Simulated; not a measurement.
# NMn3Zn, a composed functional: a self-consistent calculation at fixed positions

Program: an electronic-structure code (development build), plane waves with its own PAW datasets. The cell is a known structure type with other elements put in, at an estimated volume. It was generated, and needn't be a real material.

## Input

Lengths are in Å, energies in eV and positions fractional. Keys for the starting density, mixing and convergence are left out.

```yaml
crystal:
  lattice:
    - [3.958914, 0.0, 0.0]
    - [0.0, 3.958914, 0.0]
    - [0.0, 0.0, 3.958914]
  atoms:
    - { symbol: "N", position: [0.0, 0.0, 0.0] }
    - { symbol: Mn, position: [0.0, 0.5, 0.5] }
    - { symbol: Mn, position: [0.5, 0.0, 0.5] }
    - { symbol: Mn, position: [0.5, 0.5, 0.0] }
    - { symbol: Zn, position: [0.5, 0.5, 0.5] }
kpoints:
  mp_grid: { grid: [3, 3, 3], shift: [0, 0, 0] }
magnetization:
  spin_polarized: false
scf:
  occupations: { method: gaussian, width: 0.0138 }
hamiltonian:
  pseudopotentials: { kind: paw }
  xc: { preset: r2scan0, exx: 0.294 }
basis:
  ecutwfc: 500
```

## Result

The hybrid ran on the mesh above. Its free energy and density were then corrected to a 5×5×5 mesh, by adding the change that an r2SCAN run showed between the two meshes.

- Free energy: -15390.0279 eV per cell, -3078.0056 eV per atom (its zero depends on the PAW datasets)
- Valence electrons: 62
- k-points at the start of the run: 4
- Spin: not polarised

Electrons near each atom are the smooth valence density's integral over a sphere (radii in Å: N 1.02, Mn 1.40, Zn 1.40). The spheres may overlap, only waves up to 11 Å⁻¹ are summed, and the values aren't ionic charges.

| Atom | Electrons |
|---|---|
| N 1 | 4.31 |
| Mn 2 | 15.02 |
| Mn 3 | 15.02 |
| Mn 4 | 15.02 |
| Zn 5 | 14.65 |

Long-wave Fourier components of the smooth valence density, as its integral over the cell times exp(-iG·r), in electrons:

| h k l | d, Å | Re | Im |
|---|---|---|---|
| 0 0 1 | 3.959 | -17.7 | 0.00 |
| 0 1 0 | 3.959 | -17.7 | 0.00 |
| 1 0 0 | 3.959 | -17.7 | 0.00 |
| 0 1 1 | 2.799 | 1.43 | 0.00 |
| 0 1 -1 | 2.799 | 1.43 | 0.00 |
| 1 0 1 | 2.799 | 1.43 | 0.00 |
| 1 0 -1 | 2.799 | 1.43 | 0.00 |
| 1 1 0 | 2.799 | 1.43 | 0.00 |
| 1 -1 0 | 2.799 | 1.43 | 0.00 |
| 1 1 1 | 2.286 | 20.8 | 0.00 |
| 1 1 -1 | 2.286 | 20.8 | 0.00 |
| 1 -1 1 | 2.286 | 20.8 | 0.00 |
| 1 -1 -1 | 2.286 | 20.8 | 0.00 |
| 0 0 2 | 1.980 | 30.5 | 0.00 |

This state isn't known to be the ground state.
